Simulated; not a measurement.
# Se4Rh2Ni, PBE +U: a self-consistent calculation at fixed positions

Program: an electronic-structure code (development build), plane waves with its own PAW datasets. The cell matches entry 4344329 of the Crystallography Open Database, at 1.036 times its volume per atom.

## Input

Lengths are in Å, energies in eV and positions fractional. Keys for the starting density, mixing and convergence are left out.

```yaml
crystal:
  lattice:
    - [0.0, 3.692209, 0.0]
    - [6.231759, -1.846104, 0.0]
    - [3.019312, 0.0, -5.593426]
  atoms:
    - { symbol: Se, position: [0.118, 0.236, 0.545] }
    - { symbol: Se, position: [0.882, 0.764, 0.455] }
    - { symbol: Se, position: [0.634, 0.268, 0.019] }
    - { symbol: Se, position: [0.366, 0.732, 0.981] }
    - { symbol: Rh, position: [0.734, 0.468, 0.288], spin: 1.0 }
    - { symbol: Rh, position: [0.266, 0.532, 0.712], spin: 1.0 }
    - { symbol: Ni, position: [0.0, 0.0, 0.0], spin: 2.0 }
kpoints:
  mp_grid: { grid: [5, 4, 3], shift: [0.0, 0.5, 0.0] }
magnetization:
  spin_polarized: true
scf:
  occupations: { method: methfessel_paxton, width: 0.2005 }
hamiltonian:
  pseudopotentials: { kind: paw }
  xc: pbe
  hubbard:
    projectors: all-electron-ortho-atomic
    sites:
      - { species: Ni, l: d, u: 2.94, j: 0.55 }
      - { species: Rh, l: d, u: 2.67, j: 0.74 }
    double_counting: amf
basis:
  ecutwfc: 420
```

## Result

- Free energy: -40524.8825 eV per cell, -5789.2689 eV per atom (its zero depends on the PAW datasets)
- Energy extrapolated to zero smearing: -40524.8839 eV per cell
- Valence electrons: 116
- k-points at the start of the run: 30
- Spin: collinear
- Total spin moment of the cell: about 0.8 μB

Electrons near each atom are the smooth valence density's integral over a sphere (radii in Å: Se 1.40, Rh 1.40, Ni 1.38). The spheres may overlap, only waves up to 11 Å⁻¹ are summed, and the values aren't ionic charges. The spin moments are the program's own, from other spheres that don't overlap.

| Atom | Electrons | Spin moment, μB |
|---|---|---|
| Se 1 | 15.14 | 0.01 |
| Se 2 | 15.14 | 0.01 |
| Se 3 | 15.08 | 0.01 |
| Se 4 | 15.08 | 0.01 |
| Rh 5 | 16.36 | 0.00 |
| Rh 6 | 16.36 | 0.00 |
| Ni 7 | 17.53 | 0.73 |

Long-wave Fourier components of the smooth valence density, as its integral over the cell times exp(-iG·r), in electrons:

| h k l | d, Å | Re | Im |
|---|---|---|---|
| 0 0 1 | 5.593 | 10.3 | 0.00 |
| 0 1 0 | 5.484 | -13.0 | 0.00 |
| 0 1 1 | 5.404 | 16.3 | 0.00 |
| 1 0 0 | 3.499 | 13.7 | 0.00 |
| 1 -1 0 | 3.499 | 13.7 | 0.00 |
| 0 1 -1 | 3.224 | 15.6 | 0.00 |
| 1 0 1 | 3.192 | 11.6 | 0.00 |
| 1 -1 -1 | 3.192 | 11.6 | 0.00 |
| 0 1 2 | 3.176 | 17.3 | 0.00 |
| 0 2 1 | 3.115 | 18.5 | 0.00 |
| 0 0 2 | 2.797 | 32.8 | 0.00 |
| 1 0 -1 | 2.783 | -39.7 | 0.00 |
| 1 -1 1 | 2.783 | -39.7 | 0.00 |
| 0 2 0 | 2.742 | -8.81 | 0.00 |

This state isn't known to be the ground state.
